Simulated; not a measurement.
# Tl4Ca2O8, PBE: a self-consistent calculation at fixed positions

Program: an electronic-structure code (development build), plane waves with its own PAW datasets. The cell is strained, with displaced atoms. It was generated, and needn't be a real material.

## Input

Lengths are in Å, energies in eV and positions fractional. Keys for the starting density, mixing and convergence are left out.

```yaml
crystal:
  lattice:
    - [3.336949, 0.019369, 0.010653]
    - [1.636375, -5.512649, 0.020419]
    - [-0.03357, 0.028698, -10.554745]
  atoms:
    - { symbol: Tl, position: [0.371309, 0.270813, 0.923549] }
    - { symbol: Tl, position: [0.624804, 0.723371, 0.424567] }
    - { symbol: Tl, position: [0.669773, 0.720644, 0.066676] }
    - { symbol: Tl, position: [0.328456, 0.303487, 0.573264] }
    - { symbol: Ca, position: [0.129861, 0.798512, 0.741151] }
    - { symbol: Ca, position: [0.910771, 0.220516, 0.253133] }
    - { symbol: O, position: [0.27518, 0.422509, 0.371136] }
    - { symbol: O, position: [0.672332, 0.580366, 0.87438] }
    - { symbol: O, position: [0.719363, 0.567355, 0.621304] }
    - { symbol: O, position: [0.278696, 0.439434, 0.132572] }
    - { symbol: O, position: [0.011946, 0.001083, 0.010876] }
    - { symbol: O, position: [0.994416, 0.991946, 0.48819] }
    - { symbol: O, position: [0.446873, 0.091103, 0.737468] }
    - { symbol: O, position: [0.525269, 0.925439, 0.237483] }
kpoints:
  mp_grid: { grid: [6, 3, 2], shift: [0.5, 0.0, 0.0] }
magnetization:
  spin_polarized: false
scf:
  occupations: { method: fermi_dirac }
  lower_state_search: "off"
hamiltonian:
  pseudopotentials: { kind: paw }
  xc: pbe
basis:
  ecutwfc: 420
```

## Result

- Free energy: -53947.2775 eV per cell, -3853.3770 eV per atom (its zero depends on the PAW datasets)
- Energy extrapolated to zero smearing: -53947.2683 eV per cell
- Valence electrons: 120
- k-points at the start of the run: 18
- Spin: not polarised

Electrons near each atom are the smooth valence density's integral over a sphere (radii in Å: Tl 1.40, Ca 1.40, O 0.95). The spheres may overlap, only waves up to 11 Å⁻¹ are summed, and the values aren't ionic charges.

| Atom | Electrons |
|---|---|
| Tl 1 | 11.21 |
| Tl 2 | 11.26 |
| Tl 3 | 11.35 |
| Tl 4 | 11.36 |
| Ca 5 | 8.58 |
| Ca 6 | 8.63 |
| O 7 | 5.58 |
| O 8 | 5.58 |
| O 9 | 5.62 |
| O 10 | 5.55 |
| O 11 | 5.54 |
| O 12 | 5.54 |
| O 13 | 5.66 |
| O 14 | 5.61 |

Long-wave Fourier components of the smooth valence density, as its integral over the cell times exp(-iG·r), in electrons:

| h k l | d, Å | Re | Im |
|---|---|---|---|
| 0 0 1 | 10.555 | -0.72 | -0.77 |
| 0 1 0 | 5.522 | -3.68 | 0.16 |
| 0 0 2 | 5.277 | 8.45 | -1.30 |
| 0 1 -1 | 4.904 | 0.73 | 0.70 |
| 0 1 1 | 4.882 | 2.40 | 0.01 |
| 0 1 -2 | 3.826 | -6.56 | 1.87 |
| 0 1 2 | 3.805 | -4.75 | 2.28 |
| 0 0 3 | 3.518 | 1.74 | -0.74 |
| 1 0 0 | 3.204 | -12.5 | -2.79 |
| 1 1 0 | 3.184 | -13.2 | -1.87 |
| 1 0 -1 | 3.070 | -8.02 | 4.22 |
| 1 0 1 | 3.062 | 5.44 | -0.74 |
| 1 1 -1 | 3.055 | 5.38 | -1.14 |
| 1 1 1 | 3.042 | -5.84 | 1.64 |

This state isn't known to be the ground state.
